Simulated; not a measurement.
# Rh3Ta, PBE: a self-consistent calculation at fixed positions

Program: an electronic-structure code (development build), plane waves with its own PAW datasets. The cell is strained, with displaced atoms. It was generated, and needn't be a real material.

## Input

Lengths are in Å, energies in eV and positions fractional. Keys for the starting density, mixing and convergence are left out.

```yaml
crystal:
  lattice:
    - [3.799631, 0.005964, -0.098951]
    - [0.005964, 3.792417, -0.033497]
    - [-0.098951, -0.033497, 3.899031]
  atoms:
    - { symbol: Rh, position: [0.015958, 0.523283, 0.503493] }
    - { symbol: Rh, position: [0.468656, 0.018508, 0.516716] }
    - { symbol: Rh, position: [0.445171, 0.510788, 0.021684] }
    - { symbol: Ta, position: [0.997206, 0.039399, 0.005986] }
kpoints:
  mp_grid: { grid: [5, 5, 5], shift: [0.0, 0.0, 0.5] }
magnetization:
  spin_polarized: false
scf:
  occupations: { method: methfessel_paxton, width: 0.1907 }
  lower_state_search: "off"
hamiltonian:
  pseudopotentials: { kind: paw }
  xc: pbe
basis:
  ecutwfc: 420
```

## Result

- Free energy: -29142.6069 eV per cell, -7285.6517 eV per atom (its zero depends on the PAW datasets)
- Energy extrapolated to zero smearing: -29142.6064 eV per cell
- Valence electrons: 64
- k-points at the start of the run: 63
- Spin: not polarised

Electrons near each atom are the smooth valence density's integral over a sphere (radii in Å: Rh 1.40, Ta 1.40). The spheres may overlap, only waves up to 11 Å⁻¹ are summed, and the values aren't ionic charges.

| Atom | Electrons |
|---|---|
| Rh 1 | 16.69 |
| Rh 2 | 16.65 |
| Rh 3 | 16.72 |
| Ta 4 | 11.48 |

Long-wave Fourier components of the smooth valence density, as its integral over the cell times exp(-iG·r), in electrons:

| h k l | d, Å | Re | Im |
|---|---|---|---|
| 0 0 1 | 3.895 | -4.43 | -0.43 |
| 1 0 0 | 3.796 | -3.42 | -7.88 |
| 0 1 0 | 3.792 | -4.53 | -0.82 |
| 1 0 -1 | 2.791 | -3.34 | -0.58 |
| 0 1 -1 | 2.741 | -4.22 | -3.02 |
| 0 1 1 | 2.694 | -3.94 | 0.85 |
| 1 1 0 | 2.686 | -4.19 | 2.90 |
| 1 -1 0 | 2.679 | -4.51 | 1.91 |
| 1 0 1 | 2.651 | -3.74 | -0.10 |
| 1 1 -1 | 2.263 | 26.9 | 2.05 |
| 1 -1 -1 | 2.233 | 25.5 | 8.99 |
| 1 -1 1 | 2.183 | 26.1 | 4.71 |
| 1 1 1 | 2.163 | 25.8 | -2.15 |
| 0 0 2 | 1.947 | 21.9 | -3.56 |

This state isn't known to be the ground state.
